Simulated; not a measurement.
# K6B2P4, PBE: a self-consistent calculation at fixed positions

Program: an electronic-structure code (development build), plane waves with its own PAW datasets. The cell is a slab in vacuum. It was generated, and needn't be a real material.

## Input

Lengths are in Å, energies in eV and positions fractional. Keys for the starting density, mixing and convergence are left out.

```yaml
crystal:
  lattice:
    - [8.874908, 0.0, 0.0]
    - [1.856324, 6.152465, 0.0]
    - [0.0, 0.0, 21.28929921]
  atoms:
    - { symbol: K, position: [0.565579, 0.142993, 0.43282874] }
    - { symbol: K, position: [0.150176, 0.709494, 0.59880132] }
    - { symbol: K, position: [0.638772, 0.807169, 0.56684982] }
    - { symbol: K, position: [0.050913, 0.25047, 0.4039545] }
    - { symbol: B, position: [0.813829, 0.713131, 0.44028165] }
    - { symbol: B, position: [0.399438, 0.248416, 0.55915121] }
    - { symbol: K, position: [0.885803, 0.315113, 0.54411328] }
    - { symbol: K, position: [0.32402, 0.634063, 0.46141435] }
    - { symbol: P, position: [0.663717, 0.589521, 0.39926162] }
    - { symbol: P, position: [0.939148, 0.833598, 0.47261349] }
    - { symbol: P, position: [0.531003, 0.373416, 0.60073839] }
    - { symbol: P, position: [0.264955, 0.116599, 0.52879598] }
kpoints:
  mp_grid: { grid: [2, 3, 1], shift: [0.0, 0.5, 0.0] }
magnetization:
  spin_polarized: false
scf:
  occupations: { method: gaussian, width: 0.1552 }
  lower_state_search: "off"
hamiltonian:
  pseudopotentials: { kind: paw }
  xc: pbe
efield:
  axis: 3
  dipole_correction: true
basis:
  ecutwfc: 420
```

## Result

- Free energy: -12563.7109 eV per cell, -1046.9759 eV per atom (its zero depends on the PAW datasets)
- Energy extrapolated to zero smearing: -12563.7109 eV per cell
- Valence electrons: 80
- k-points at the start of the run: 4
- Spin: not polarised

Electrons near each atom are the smooth valence density's integral over a sphere (radii in Å: K 1.40, B 1.15, P 1.39). The spheres may overlap, only waves up to 11 Å⁻¹ are summed, and the values aren't ionic charges.

| Atom | Electrons |
|---|---|
| K 1 | 7.85 |
| K 2 | 7.82 |
| K 3 | 7.85 |
| K 4 | 7.82 |
| B 5 | 3.03 |
| B 6 | 3.02 |
| K 7 | 7.84 |
| K 8 | 7.85 |
| P 9 | 4.43 |
| P 10 | 4.83 |
| P 11 | 4.57 |
| P 12 | 4.70 |

Long-wave Fourier components of the smooth valence density, as the integral over the cell of the density times exp(-iG·r), in electrons:

| h k l | d, Å | Re | Im |
|---|---|---|---|
| 0 0 1 | 21.289 | -71.0 | 0.42 |
| 0 0 2 | 10.645 | 47.6 | -0.64 |
| 1 0 0 | 8.497 | -2.30 | 1.56 |
| 1 0 1 | 7.891 | 4.63 | -2.87 |
| 1 0 -1 | 7.891 | -0.67 | 0.27 |
| 0 0 3 | 7.096 | -19.1 | 0.56 |
| 1 0 2 | 6.641 | -4.67 | 2.67 |
| 1 0 -2 | 6.641 | 2.17 | -1.32 |
| 0 1 0 | 6.152 | -4.43 | -0.38 |
| 0 1 1 | 5.911 | -0.96 | -0.44 |
| 0 1 -1 | 5.911 | 7.32 | 0.96 |
| 1 1 0 | 5.850 | -0.10 | 0.04 |
| 1 1 1 | 5.641 | -3.72 | 2.45 |
| 1 1 -1 | 5.641 | 4.56 | -2.84 |

This state isn't known to be the ground state.
